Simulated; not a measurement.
# CoMn, PBE with spin-orbit coupling: a self-consistent calculation at fixed positions

Program: an electronic-structure code (development build), plane waves with its own PAW datasets. The cell is a known structure type with other elements put in, at an estimated volume. It was generated, and needn't be a real material.

## Input

Lengths are in Å, energies in eV and positions fractional. Keys for the starting density, mixing and convergence are left out.

```yaml
crystal:
  lattice:
    - [2.56186295, 0.0, 0.0]
    - [-1.28093147, 2.21863839, 0.0]
    - [0.0, 0.0, 4.15021798]
  atoms:
    - { symbol: Co, position: [0.333333333, 0.666666667, 0.25], spin: 2.73, spin_axis: [0.0, 0.0, 1.0] }
    - { symbol: Mn, position: [0.666666667, 0.333333333, 0.75], spin: 4.09, spin_axis: [1.0, 0.0, 0.0] }
kpoints:
  mp_grid: { grid: [8, 8, 4], shift: [0.0, 0.0, 0.0] }
magnetization:
  noncollinear: true
  spin_orbit: true
scf:
  occupations: { method: fermi_dirac, width: 0.0831 }
hamiltonian:
  pseudopotentials: { kind: paw_fr }
  xc: pbe
basis:
  ecutwfc: 420
```

## Result

The moments were held by a constraint that the input above leaves out: spin_locking {"lock_directions": true}.

- Free energy: -9025.1096 eV per cell, -4512.5548 eV per atom (its zero depends on the PAW datasets)
- Energy extrapolated to zero smearing: -9025.0724 eV per cell
- Valence electrons: 32
- k-points at the start of the run: 144
- Spin: spinor wavefunctions
- Total spin moment of the cell: about (0.0, 0.0, 0.7) μB

Electrons near each atom are the smooth valence density's integral over a sphere (radii in Å: Co 1.39, Mn 1.40). The spheres may overlap, only waves up to 11 Å⁻¹ are summed, and the values aren't ionic charges. The spin moments are the program's own, under a smooth weight round each atom that overlaps its neighbours', so an atom can show some of a neighbour's spin and they needn't add up to the total.

| Atom | Electrons | Spin moment (x, y, z), μB |
|---|---|---|
| Co 1 | 16.93 | 0.00, 0.00, 0.75 |
| Mn 2 | 14.85 | 0.03, 0.00, 0.00 |

Long-wave Fourier components of the smooth valence density, as its integral over the cell times exp(-iG·r), in electrons:

| h k l | d, Å | Re | Im |
|---|---|---|---|
| 0 0 1 | 4.150 | 0.00 | -2.15 |
| 1 0 0 | 2.219 | -9.27 | -1.87 |
| 1 -1 0 | 2.219 | -9.27 | 1.87 |
| 0 1 0 | 2.219 | -9.27 | 1.87 |
| 0 0 2 | 2.075 | -17.5 | 0.00 |
| 1 0 1 | 1.957 | -14.3 | 1.05 |
| 1 0 -1 | 1.957 | 14.3 | -1.05 |
| 1 -1 1 | 1.957 | 14.3 | 1.05 |
| 1 -1 -1 | 1.957 | -14.3 | -1.05 |
| 0 1 1 | 1.957 | 14.3 | 1.05 |
| 0 1 -1 | 1.957 | -14.3 | -1.05 |
| 1 0 2 | 1.516 | 6.21 | 1.64 |
| 1 0 -2 | 1.516 | 6.21 | 1.64 |
| 1 -1 2 | 1.516 | 6.21 | -1.64 |
